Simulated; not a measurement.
# Cs2Cu2Be2Se6, PBE with spin-orbit coupling: a self-consistent calculation at fixed positions

Program: an electronic-structure code (development build), plane waves with its own PAW datasets. The cell is a known structure type with other elements put in, at an estimated volume. It was generated, and needn't be a real material.

## Input

Lengths are in Å, energies in eV and positions fractional. Keys for the starting density, mixing and convergence are left out.

```yaml
crystal:
  lattice:
    - [3.94603, 0.0, 0.0]
    - [1.973015, -7.545872, 0.0]
    - [0.0, 0.0, -10.155723]
  atoms:
    - { symbol: Cs, position: [0.74072, 0.51856, 0.75] }
    - { symbol: Cs, position: [0.25928, 0.48144, 0.25] }
    - { symbol: Cu, position: [0.46559, 0.06882, 0.75] }
    - { symbol: Cu, position: [0.53441, 0.93118, 0.25] }
    - { symbol: Be, position: [0.0, 0.0, 0.0] }
    - { symbol: Be, position: [0.0, 0.0, 0.5] }
    - { symbol: Se, position: [0.0545, 0.891, 0.75] }
    - { symbol: Se, position: [0.9455, 0.109, 0.25] }
    - { symbol: Se, position: [0.3845, 0.231, 0.9432] }
    - { symbol: Se, position: [0.6155, 0.769, 0.4432] }
    - { symbol: Se, position: [0.6155, 0.769, 0.0568] }
    - { symbol: Se, position: [0.3845, 0.231, 0.5568] }
kpoints:
  mp_grid: { grid: [5, 3, 2], shift: [0.0, 0.0, 0.5] }
magnetization:
  noncollinear: true
  spin_orbit: true
scf:
  occupations: { method: gaussian, width: 0.2745 }
hamiltonian:
  pseudopotentials: { kind: paw_fr }
  xc: pbe
basis:
  ecutwfc: 420
```

## Result

- Free energy: -57605.4322 eV per cell, -4800.4527 eV per atom (its zero depends on the PAW datasets)
- Energy extrapolated to zero smearing: -57605.2180 eV per cell
- Valence electrons: 156
- k-points at the start of the run: 8
- Spin: spinor wavefunctions, with every site's spin moment under 0.01 μB

Electrons near each atom are the smooth valence density's integral over a sphere (radii in Å: Cs 1.40, Cu 1.40, Be 1.31, Se 1.40). The spheres may overlap, only waves up to 11 Å⁻¹ are summed, and the values aren't ionic charges.

| Atom | Electrons |
|---|---|
| Cs 1 | 6.70 |
| Cs 2 | 6.70 |
| Cu 3 | 18.76 |
| Cu 4 | 18.76 |
| Be 5 | 1.24 |
| Be 6 | 1.24 |
| Se 7 | 15.04 |
| Se 8 | 15.04 |
| Se 9 | 14.95 |
| Se 10 | 14.95 |
| Se 11 | 14.95 |
| Se 12 | 14.95 |

Long-wave Fourier components of the smooth valence density, as its integral over the cell times exp(-iG·r), in electrons:

| h k l | d, Å | Re | Im |
|---|---|---|---|
| 0 1 0 | 7.546 | 51.6 | 0.00 |
| 0 1 1 | 6.057 | 15.0 | 0.00 |
| 0 1 -1 | 6.057 | -15.0 | 0.00 |
| 0 0 2 | 5.078 | -29.3 | 0.00 |
| 0 1 2 | 4.213 | -33.4 | 0.00 |
| 0 1 -2 | 4.213 | -33.4 | 0.00 |
| 1 0 0 | 3.818 | -43.9 | 0.00 |
| 1 1 0 | 3.818 | -43.9 | 0.00 |
| 0 2 0 | 3.773 | -12.8 | 0.00 |
| 1 0 1 | 3.574 | 17.9 | 0.00 |
| 1 0 -1 | 3.574 | -17.9 | 0.00 |
| 1 1 1 | 3.574 | -17.9 | 0.00 |
| 1 1 -1 | 3.574 | 17.9 | 0.00 |
| 0 2 1 | 3.537 | 5.87 | 0.00 |

This state isn't known to be the ground state.
